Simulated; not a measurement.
# SnClYb3, PBE +U with spin-orbit coupling: a self-consistent calculation at fixed positions

Program: an electronic-structure code (development build), plane waves with its own PAW datasets. The cell is a crystal's, with a point defect. It was generated, and needn't be a real material.

## Input

Lengths are in Å, energies in eV and positions fractional. Keys for the starting density, mixing and convergence are left out.

```yaml
crystal:
  lattice:
    - [5.04676, -0.04284, 0.032533]
    - [-0.04284, 5.015929, 0.050853]
    - [0.032533, 0.050853, 5.312004]
  atoms:
    - { symbol: Sn, position: [0.973653, 0.035577, 0.017308] }
    - { symbol: Cl, position: [0.486752, 0.562472, 0.50624] }
    - { symbol: Yb, position: [0.979182, 0.513587, 0.493362], spin: 1, spin_axis: [0.00612, 0.00957, 0.99994] }
    - { symbol: Yb, position: [0.516038, 0.003786, 0.496177], spin: 1, spin_axis: [0.00612, 0.00957, 0.99994] }
    - { symbol: Yb, position: [0.511633, 0.504657, 0.990098], spin: 1, spin_axis: [0.00612, 0.00957, 0.99994] }
kpoints:
  mp_grid: { grid: [4, 4, 4], shift: [0.0, 0.0, 0.0] }
magnetization:
  noncollinear: true
  spin_orbit: true
scf:
  occupations: { method: fermi_dirac }
hamiltonian:
  pseudopotentials: { kind: paw_fr }
  xc: pbe
  hubbard:
    projectors: all-electron-ortho-atomic
    sites: [{ species: Yb, l: f, u_eff: 3.84 }]
basis:
  ecutwfc: 420
```

## Result

- Free energy: -48540.3111 eV per cell, -9708.0622 eV per atom (its zero depends on the PAW datasets)
- Energy extrapolated to zero smearing: -48540.2534 eV per cell
- Valence electrons: 93
- k-points at the start of the run: 64
- Spin: spinor wavefunctions, with every site's spin moment under 0.01 μB

Electrons near each atom are the smooth valence density's integral over a sphere (radii in Å: Sn 1.40, Cl 1.28, Yb 1.40). The spheres may overlap, only waves up to 11 Å⁻¹ are summed, and the values aren't ionic charges.

| Atom | Electrons |
|---|---|
| Sn 1 | 12.17 |
| Cl 2 | 6.66 |
| Yb 3 | 22.21 |
| Yb 4 | 22.36 |
| Yb 5 | 22.14 |

Eigenvalues of the Hubbard occupation matrices (spin and orbital together):

- Yb 3 4f: 0.98 0.98 0.99 0.99 0.99 0.99 0.99 0.99 1.00 1.00 1.00 1.00 1.00 1.00
- Yb 4 4f: 0.97 0.97 0.99 0.99 0.99 0.99 0.99 0.99 1.00 1.00 1.00 1.00 1.00 1.00
- Yb 5 4f: 0.98 0.98 0.99 0.99 0.99 0.99 0.99 0.99 1.00 1.00 1.00 1.00 1.00 1.00

Long-wave Fourier components of the smooth valence density, as its integral over the cell times exp(-iG·r), in electrons:

| h k l | d, Å | Re | Im |
|---|---|---|---|
| 0 0 1 | 5.311 | -14.8 | -1.12 |
| 1 0 0 | 5.046 | -14.6 | 7.71 |
| 0 1 0 | 5.015 | -14.2 | 1.40 |
| 0 1 1 | 3.683 | -5.33 | -6.42 |
| 1 0 1 | 3.682 | -4.17 | -3.64 |
| 1 0 -1 | 3.635 | -4.70 | 1.66 |
| 0 1 -1 | 3.611 | -4.82 | -2.38 |
| 1 -1 0 | 3.588 | -5.21 | 2.26 |
| 1 1 0 | 3.527 | -4.66 | -2.29 |
| 1 -1 -1 | 2.980 | 53.0 | 1.55 |
| 1 1 1 | 2.970 | 53.7 | -0.96 |
| 1 -1 1 | 2.966 | 53.2 | 4.36 |
| 1 1 -1 | 2.907 | 52.8 | -3.66 |
| 0 0 2 | 2.655 | 55.6 | 2.12 |

This state isn't known to be the ground state.
